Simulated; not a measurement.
# Mo2Al2Si2, a composed functional: a self-consistent calculation at fixed positions

Program: an electronic-structure code (development build), plane waves with its own PAW datasets. The cell is a known structure type with other elements put in, then strained and with its atoms displaced. It was generated, and needn't be a real material.

## Input

Lengths are in Å, energies in eV and positions fractional. Keys for the starting density, mixing and convergence are left out.

```yaml
crystal:
  lattice:
    - [3.416699, -0.025413, 0.014213]
    - [1.763653, -7.393324, -0.070125]
    - [-0.013746, -0.034325, -3.228496]
  atoms:
    - { symbol: Mo, position: [0.323677, 0.197182, 0.76366] }
    - { symbol: Mo, position: [0.581628, 0.829766, 0.259678] }
    - { symbol: Al, position: [0.154945, 0.591794, 0.768979] }
    - { symbol: Al, position: [0.838592, 0.398194, 0.278196] }
    - { symbol: Si, position: [0.942602, 0.077577, 0.184541] }
    - { symbol: Si, position: [0.05823, 0.930085, 0.756405] }
kpoints:
  mp_grid: { grid: [5, 3, 6], shift: [0.5, 0.0, 0.0] }
magnetization:
  spin_polarized: false
scf:
  occupations: { method: fermi_dirac }
  lower_state_search: "off"
hamiltonian:
  pseudopotentials: { kind: paw }
  xc:
    exchange: { pbe: { weight: 1.0, kappa: 1.176, mu: 0.224 } }
    correlation: { pbe: { weight: 1.0, beta: 0.0398 } }
basis:
  ecutwfc: 420
```

## Result

- Free energy: -12312.8064 eV per cell, -2052.1344 eV per atom (its zero depends on the PAW datasets)
- Energy extrapolated to zero smearing: -12312.7449 eV per cell
- Valence electrons: 42
- k-points at the start of the run: 46
- Spin: not polarised

Electrons near each atom are the smooth valence density's integral over a sphere (radii in Å: Mo 1.40, Al 1.40, Si 1.40). The spheres may overlap, only waves up to 11 Å⁻¹ are summed, and the values aren't ionic charges.

| Atom | Electrons |
|---|---|
| Mo 1 | 13.23 |
| Mo 2 | 13.11 |
| Al 3 | 2.26 |
| Al 4 | 2.49 |
| Si 5 | 5.23 |
| Si 6 | 5.13 |

Long-wave Fourier components of the smooth valence density, as its integral over the cell times exp(-iG·r), in electrons:

| h k l | d, Å | Re | Im |
|---|---|---|---|
| 0 1 0 | 7.379 | 12.2 | -1.14 |
| 0 2 0 | 3.689 | -9.51 | 2.09 |
| 1 1 0 | 3.339 | -13.0 | -3.64 |
| 1 0 0 | 3.317 | -7.60 | -3.53 |
| 0 0 1 | 3.228 | 0.87 | 0.12 |
| 0 1 1 | 2.981 | 13.1 | -2.29 |
| 0 1 -1 | 2.934 | -11.9 | -0.06 |
| 1 2 0 | 2.826 | 0.17 | -0.26 |
| 1 -1 0 | 2.786 | 5.83 | 2.15 |
| 0 3 0 | 2.460 | -10.8 | 2.93 |
| 0 2 1 | 2.455 | 8.23 | -2.29 |
| 0 2 -1 | 2.404 | -8.06 | 0.57 |
| 1 0 -1 | 2.329 | -7.78 | -3.00 |
| 1 1 -1 | 2.325 | 3.82 | 0.95 |

This state isn't known to be the ground state.
